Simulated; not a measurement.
# Cu2S8Cr4, r2SCAN: a self-consistent calculation at fixed positions

Program: an electronic-structure code (development build), plane waves with its own PAW datasets. The cell is a crystal's, with a point defect. It was generated, and needn't be a real material.

## Input

Lengths are in Å, energies in eV and positions fractional. Keys for the starting density, mixing and convergence are left out.

```yaml
crystal:
  lattice:
    - [-0.010502, 4.839118, 4.831247]
    - [4.903406, -0.040193, 4.860938]
    - [4.882939, 4.848341, -0.019725]
  atoms:
    - { symbol: Cu, position: [0.992806, 0.992724, 0.0141] }
    - { symbol: Cu, position: [0.255435, 0.254007, 0.255629] }
    - { symbol: S, position: [0.608634, 0.636514, 0.635216] }
    - { symbol: Cr, position: [0.129561, 0.624444, 0.631557] }
    - { symbol: Cr, position: [0.625554, 0.616441, 0.115789] }
    - { symbol: Cr, position: [0.62264, 0.128557, 0.622242] }
    - { symbol: S, position: [0.377899, 0.363641, 0.389966] }
    - { symbol: S, position: [0.405924, 0.877722, 0.848844] }
    - { symbol: S, position: [0.377818, 0.384628, 0.83777] }
    - { symbol: S, position: [0.865264, 0.410527, 0.878381] }
    - { symbol: S, position: [0.812794, 0.400662, 0.402626] }
    - { symbol: Cr, position: [0.870245, 0.862102, 0.870985] }
    - { symbol: S, position: [0.389726, 0.844088, 0.402864] }
    - { symbol: S, position: [0.874777, 0.859282, 0.38901] }
kpoints:
  mp_grid: { grid: [3, 3, 3], shift: [0.5, 0.5, 0.5] }
magnetization:
  spin_polarized: false
scf:
  occupations: { method: fermi_dirac }
  lower_state_search: "off"
hamiltonian:
  pseudopotentials: { kind: paw }
  xc: r2scan
basis:
  ecutwfc: 500
```

## Result

- Free energy: -34037.4730 eV per cell, -2431.2481 eV per atom (its zero depends on the PAW datasets)
- Energy extrapolated to zero smearing: -34037.2805 eV per cell
- Valence electrons: 142
- k-points at the start of the run: 14
- Spin: not polarised

Electrons near each atom are the smooth valence density's integral over a sphere (radii in Å: Cu 1.40, S 1.32, Cr 1.40). The spheres may overlap, only waves up to 11 Å⁻¹ are summed, and the values aren't ionic charges.

| Atom | Electrons |
|---|---|
| Cu 1 | 18.87 |
| Cu 2 | 18.79 |
| S 3 | 5.57 |
| Cr 4 | 13.77 |
| Cr 5 | 13.71 |
| Cr 6 | 13.79 |
| S 7 | 5.64 |
| S 8 | 5.53 |
| S 9 | 5.52 |
| S 10 | 5.52 |
| S 11 | 5.50 |
| Cr 12 | 13.45 |
| S 13 | 5.49 |
| S 14 | 5.51 |

Long-wave Fourier components of the smooth valence density, as the integral over the cell of the density times exp(-iG·r), in electrons:

| h k l | d, Å | Re | Im |
|---|---|---|---|
| 0 1 0 | 5.661 | 7.04 | 3.04 |
| 0 0 1 | 5.630 | 7.77 | 2.44 |
| 1 0 0 | 5.615 | 6.58 | 2.60 |
| 1 1 1 | 5.599 | -10.8 | -3.15 |
| 0 1 1 | 4.898 | -2.91 | 15.2 |
| 1 0 1 | 4.864 | 2.84 | 15.5 |
| 1 1 0 | 4.856 | -0.86 | 17.8 |
| 1 -1 0 | 3.462 | 31.3 | -2.41 |
| 0 1 -1 | 3.454 | 30.8 | 3.56 |
| 1 2 1 | 3.452 | 31.1 | -1.11 |
| 1 0 -1 | 3.445 | 31.2 | 3.82 |
| 1 1 2 | 3.440 | 31.0 | -9.35 |
| 2 1 1 | 3.419 | 31.1 | -1.86 |
| 0 2 1 | 2.959 | 20.1 | 24.6 |

This state isn't known to be the ground state. Spin polarisation was switched off, and a magnetic state may lie much lower.
